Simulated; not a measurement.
# ZrCs2Br6, a composed functional: a self-consistent calculation at fixed positions

Program: an electronic-structure code (development build), plane waves with its own PAW datasets. The cell is a known structure type with other elements put in, then strained and with its atoms displaced. It was generated, and needn't be a real material. It carries a charge of +2 e.

## Input

Lengths are in Å, energies in eV and positions fractional. Keys for the starting density, mixing and convergence are left out.

```yaml
crystal:
  lattice:
    - [0.098808, 5.143977, 5.209875]
    - [5.373639, 0.047338, 5.261345]
    - [5.325987, 5.147795, 0.09499]
  atoms:
    - { symbol: Zr, position: [0.000146, 0.010761, 0.995235] }
    - { symbol: Cs, position: [0.24699, 0.250483, 0.26094] }
    - { symbol: Cs, position: [0.733038, 0.740815, 0.760422] }
    - { symbol: Br, position: [0.789973, 0.238884, 0.227617] }
    - { symbol: Br, position: [0.237068, 0.754206, 0.226768] }
    - { symbol: Br, position: [0.233964, 0.789689, 0.746078] }
    - { symbol: Br, position: [0.769767, 0.251455, 0.770989] }
    - { symbol: Br, position: [0.224731, 0.249053, 0.743793] }
    - { symbol: Br, position: [0.758527, 0.761804, 0.237974] }
kpoints:
  mp_grid: { grid: [3, 3, 3], shift: [0.0, 0.0, 0.0] }
magnetization:
  spin_polarized: false
scf:
  occupations: { method: tetrahedron }
  lower_state_search: "off"
hamiltonian:
  pseudopotentials: { kind: paw }
  xc:
    exchange: { pbe: { weight: 1.0, kappa: 0.891, mu: 0.2753 } }
    correlation: pbesol
total_charge: 2
basis:
  ecutwfc: 420
```

## Result

- Free energy: -32644.9748 eV per cell, -3627.2194 eV per atom (its zero depends on the PAW datasets)
- Valence electrons: 70
- k-points at the start of the run: 14
- Spin: not polarised

Electrons near each atom are the smooth valence density's integral over a sphere (radii in Å: Zr 1.40, Cs 1.40, Br 1.40). The spheres may overlap, only waves up to 11 Å⁻¹ are summed, and the values aren't ionic charges.

| Atom | Electrons |
|---|---|
| Zr 1 | 10.48 |
| Cs 2 | 6.66 |
| Cs 3 | 6.66 |
| Br 4 | 6.06 |
| Br 5 | 6.07 |
| Br 6 | 6.03 |
| Br 7 | 6.13 |
| Br 8 | 6.08 |
| Br 9 | 5.99 |

Long-wave Fourier components of the smooth valence density, as the integral over the cell of the density times exp(-iG·r), in electrons:

| h k l | d, Å | Re | Im |
|---|---|---|---|
| 1 1 1 | 6.098 | 15.2 | -0.37 |
| 0 1 0 | 6.024 | 11.5 | -0.83 |
| 0 0 1 | 5.954 | 11.9 | 0.35 |
| 1 0 0 | 5.949 | 13.3 | -0.15 |
| 0 1 1 | 5.299 | 7.60 | 0.34 |
| 1 1 0 | 5.186 | 7.43 | -4.00 |
| 1 0 1 | 5.122 | 7.58 | 1.66 |
| 1 2 1 | 3.759 | 8.23 | 0.25 |
| 1 1 2 | 3.700 | 8.42 | 0.77 |
| 1 -1 0 | 3.665 | 8.32 | 1.38 |
| 2 1 1 | 3.659 | 8.39 | -1.34 |
| 1 0 -1 | 3.656 | 8.16 | 1.84 |
| 0 1 -1 | 3.629 | 7.74 | -0.35 |
| 1 2 2 | 3.215 | 7.12 | -0.34 |

This state isn't known to be the ground state.
